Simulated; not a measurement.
# YCuO2, B3LYP: a self-consistent calculation at fixed positions

Program: an electronic-structure code (development build), plane waves with its own PAW datasets. The cell is a known structure type with other elements put in, then strained and with its atoms displaced. It was generated, and needn't be a real material.

## Input

Lengths are in Å, energies in eV and positions fractional. Keys for the starting density, mixing and convergence are left out.

```yaml
crystal:
  lattice:
    - [3.908275, -0.004332, 0.001574]
    - [-0.004332, 3.912794, -0.002223]
    - [0.001297, -0.001832, 3.228041]
  atoms:
    - { symbol: "Y", position: [0.495452, 0.516362, 0.545439] }
    - { symbol: Cu, position: [0.965133, 0.026428, 0.002465], spin: 1.0 }
    - { symbol: O, position: [0.020552, 0.462173, 0.935998] }
    - { symbol: O, position: [0.47661, 0.016168, 0.959196] }
kpoints:
  mp_grid: { grid: [5, 5, 6], shift: [0, 0, 0] }
magnetization:
  spin_polarized: true
scf:
  occupations: { method: fermi_dirac, width: 0.043 }
hamiltonian:
  pseudopotentials: { kind: paw }
  xc: b3lyp
basis:
  ecutwfc: 420
```

## Result

- Free energy: -11633.8919 eV per cell, -2908.4730 eV per atom (its zero depends on the PAW datasets)
- Energy extrapolated to zero smearing: -11633.8916 eV per cell
- Valence electrons: 42
- k-points at the start of the run: 76
- Spin: collinear
- Total spin moment of the cell: about 0.1 μB

Electrons near each atom are the smooth valence density's integral over a sphere (radii in Å: Y 1.40, Cu 1.40, O 0.95). The spheres may overlap, only waves up to 11 Å⁻¹ are summed, and the values aren't ionic charges. The spin moments are the program's own, from other spheres that don't overlap.

| Atom | Electrons | Spin moment, μB |
|---|---|---|
| Y 1 | 8.86 | 0.00 |
| Cu 2 | 19.62 | 0.09 |
| O 3 | 5.81 | 0.03 |
| O 4 | 5.76 | 0.03 |

Long-wave Fourier components of the smooth valence density, as the integral over the cell of the density times exp(-iG·r), in electrons:

| h k l | d, Å | Re | Im |
|---|---|---|---|
| 0 1 0 | 3.913 | 9.33 | -3.69 |
| 1 0 0 | 3.908 | 9.04 | 1.88 |
| 0 0 1 | 3.228 | 18.6 | 4.47 |
| 1 -1 0 | 2.768 | 9.55 | 6.41 |
| 1 1 0 | 2.762 | 10.2 | -0.22 |
| 0 1 -1 | 2.491 | 17.0 | -1.91 |
| 1 0 1 | 2.490 | 17.2 | 1.13 |
| 0 1 1 | 2.489 | 17.6 | -5.71 |
| 1 0 -1 | 2.488 | 16.3 | 2.81 |
| 1 -1 1 | 2.103 | 1.88 | 3.06 |
| 1 -1 -1 | 2.100 | 2.48 | 5.69 |
| 1 1 -1 | 2.099 | 2.52 | 1.85 |
| 1 1 1 | 2.098 | 3.01 | -1.00 |
| 0 2 0 | 1.956 | 18.9 | -3.48 |

This state isn't known to be the ground state.
